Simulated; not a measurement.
# N4C4Na4S4, PBE: a self-consistent calculation at fixed positions

Program: an electronic-structure code (development build), plane waves with its own PAW datasets. The cell matches entry 2106749 of the Crystallography Open Database, at 1.002 times its volume per atom.

## Input

Lengths are in Å, energies in eV and positions fractional. Keys for the starting density, mixing and convergence are left out.

```yaml
crystal:
  lattice:
    - [4.03749, 0.0, 0.0]
    - [0.0, 5.604456, 0.0]
    - [0.0, 0.0, 13.284191]
  atoms:
    - { symbol: "N", position: [0.25, 0.70826, 0.06412] }
    - { symbol: "N", position: [0.25, 0.79174, 0.56412] }
    - { symbol: "N", position: [0.75, 0.29174, 0.93588] }
    - { symbol: "N", position: [0.75, 0.20826, 0.43588] }
    - { symbol: C, position: [0.25, 0.88101, 0.11421] }
    - { symbol: C, position: [0.25, 0.61899, 0.61421] }
    - { symbol: C, position: [0.75, 0.11899, 0.88579] }
    - { symbol: C, position: [0.75, 0.38101, 0.38579] }
    - { symbol: Na, position: [0.25, 0.93949, 0.39263] }
    - { symbol: Na, position: [0.25, 0.56051, 0.89263] }
    - { symbol: Na, position: [0.75, 0.06051, 0.60737] }
    - { symbol: Na, position: [0.75, 0.43949, 0.10737] }
    - { symbol: S, position: [0.25, 0.12013, 0.18592] }
    - { symbol: S, position: [0.25, 0.37987, 0.68592] }
    - { symbol: S, position: [0.75, 0.87987, 0.81408] }
    - { symbol: S, position: [0.75, 0.62013, 0.31408] }
kpoints:
  mp_grid: { grid: [5, 3, 2], shift: [0.5, 0.5, 0.5] }
magnetization:
  spin_polarized: false
scf:
  occupations: { method: fermi_dirac }
  lower_state_search: "off"
hamiltonian:
  pseudopotentials: { kind: paw }
  xc: pbe
basis:
  ecutwfc: 420
```

## Result

- Free energy: -12099.3061 eV per cell, -756.2066 eV per atom (its zero depends on the PAW datasets)
- Energy extrapolated to zero smearing: -12099.3061 eV per cell
- Valence electrons: 96
- k-points at the start of the run: 6
- Spin: not polarised

Electrons near each atom are the smooth valence density's integral over a sphere (radii in Å: N 1.02, C 1.06, Na 1.40, S 1.32). The spheres may overlap, only waves up to 11 Å⁻¹ are summed, and the values aren't ionic charges.

| Atom | Electrons |
|---|---|
| N 1 | 5.33 |
| N 2 | 5.33 |
| N 3 | 5.33 |
| N 4 | 5.33 |
| C 5 | 4.83 |
| C 6 | 4.83 |
| C 7 | 4.83 |
| C 8 | 4.83 |
| Na 9 | 8.27 |
| Na 10 | 8.27 |
| Na 11 | 8.27 |
| Na 12 | 8.27 |
| S 13 | 5.67 |
| S 14 | 5.67 |
| S 15 | 5.67 |
| S 16 | 5.67 |

Long-wave Fourier components of the smooth valence density, as its integral over the cell times exp(-iG·r), in electrons:

| h k l | d, Å | Re | Im |
|---|---|---|---|
| 0 0 2 | 6.642 | 7.96 | 0.00 |
| 0 1 1 | 5.164 | -14.7 | 0.00 |
| 0 1 -1 | 5.164 | -14.7 | 0.00 |
| 0 1 2 | 4.283 | 0.54 | 0.00 |
| 0 1 -2 | 4.283 | -0.54 | 0.00 |
| 0 1 3 | 3.474 | -3.02 | 0.00 |
| 0 1 -3 | 3.474 | -3.02 | 0.00 |
| 1 0 2 | 3.450 | -2.79 | 0.00 |
| 1 0 -2 | 3.450 | 2.79 | 0.00 |
| 0 0 4 | 3.321 | -35.4 | 0.00 |
| 1 1 0 | 3.276 | 22.8 | 0.00 |
| 1 -1 0 | 3.276 | -22.8 | 0.00 |
| 1 1 1 | 3.181 | -26.5 | 0.00 |
| 1 1 -1 | 3.181 | 26.5 | 0.00 |

This state isn't known to be the ground state.
